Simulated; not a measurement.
# O12I4, PBE: a self-consistent calculation at fixed positions

Program: an electronic-structure code (development build), plane waves with its own PAW datasets. The cell is a known structure type with other elements put in, then strained and with its atoms displaced. It was generated, and needn't be a real material.

## Input

Lengths are in Å, energies in eV and positions fractional. Keys for the starting density, mixing and convergence are left out.

```yaml
crystal:
  lattice:
    - [-0.067863, 5.918254, 0.032812]
    - [7.370847, -3.044687, -0.109356]
    - [1.193485, -0.043961, -5.550718]
  atoms:
    - { symbol: O, position: [0.757966, 0.872319, 0.738119] }
    - { symbol: O, position: [0.862368, 0.103715, 0.751217] }
    - { symbol: O, position: [0.200545, 0.124137, 0.202182] }
    - { symbol: O, position: [0.139097, 0.872157, 0.29384] }
    - { symbol: O, position: [0.296403, 0.47321, 0.777219] }
    - { symbol: O, position: [0.835512, 0.504738, 0.680583] }
    - { symbol: O, position: [0.639075, 0.532197, 0.215087] }
    - { symbol: O, position: [0.159355, 0.481664, 0.268159] }
    - { symbol: I, position: [0.426045, 0.216802, 0.642736] }
    - { symbol: I, position: [0.195667, 0.780658, 0.853439] }
    - { symbol: I, position: [0.537848, 0.78223, 0.332143] }
    - { symbol: I, position: [0.763752, 0.205931, 0.214553] }
    - { symbol: O, position: [0.6973, 0.62506, 0.791703] }
    - { symbol: O, position: [0.040906, 0.360947, 0.662857] }
    - { symbol: O, position: [0.344745, 0.399335, 0.132569] }
    - { symbol: O, position: [0.932795, 0.588033, 0.344987] }
kpoints:
  mp_grid: { grid: [4, 3, 3], shift: [0.0, 0.5, 0.5] }
magnetization:
  spin_polarized: false
scf:
  occupations: { method: fermi_dirac }
  lower_state_search: "off"
hamiltonian:
  pseudopotentials: { kind: paw }
  xc: pbe
basis:
  ecutwfc: 420
```

## Result

- Free energy: -36811.5153 eV per cell, -2300.7197 eV per atom (its zero depends on the PAW datasets)
- Energy extrapolated to zero smearing: -36811.2755 eV per cell
- Valence electrons: 140
- k-points at the start of the run: 19
- Spin: not polarised

Electrons near each atom are the smooth valence density's integral over a sphere (radii in Å: O 0.95, I 1.40). The spheres may overlap, only waves up to 11 Å⁻¹ are summed, and the values aren't ionic charges.

| Atom | Electrons |
|---|---|
| O 1 | 5.28 |
| O 2 | 5.27 |
| O 3 | 5.22 |
| O 4 | 5.22 |
| O 5 | 5.29 |
| O 6 | 5.27 |
| O 7 | 5.30 |
| O 8 | 5.29 |
| I 9 | 14.74 |
| I 10 | 14.74 |
| I 11 | 14.72 |
| I 12 | 14.78 |
| O 13 | 5.29 |
| O 14 | 5.30 |
| O 15 | 5.27 |
| O 16 | 5.25 |

Long-wave Fourier components of the smooth valence density, as its integral over the cell times exp(-iG·r), in electrons:

| h k l | d, Å | Re | Im |
|---|---|---|---|
| 0 1 0 | 7.152 | -9.58 | 0.04 |
| 0 0 1 | 5.535 | -5.91 | -2.40 |
| 1 -1 0 | 5.507 | -6.28 | 0.82 |
| 1 0 0 | 5.429 | -5.24 | -1.47 |
| 0 1 1 | 4.941 | -0.49 | 3.68 |
| 1 -1 -1 | 4.105 | -11.6 | -3.98 |
| 1 0 1 | 4.029 | 11.9 | -1.19 |
| 0 1 -1 | 3.971 | 1.25 | 3.66 |
| 1 -2 0 | 3.750 | -2.83 | 2.17 |
| 1 0 -1 | 3.739 | -0.98 | -10.8 |
| 1 -1 1 | 3.730 | 9.89 | 5.48 |
| 1 1 0 | 3.676 | 1.26 | 0.97 |
| 0 2 0 | 3.576 | -19.5 | -1.10 |
| 1 -2 -1 | 3.405 | -10.3 | 1.72 |

This state isn't known to be the ground state.
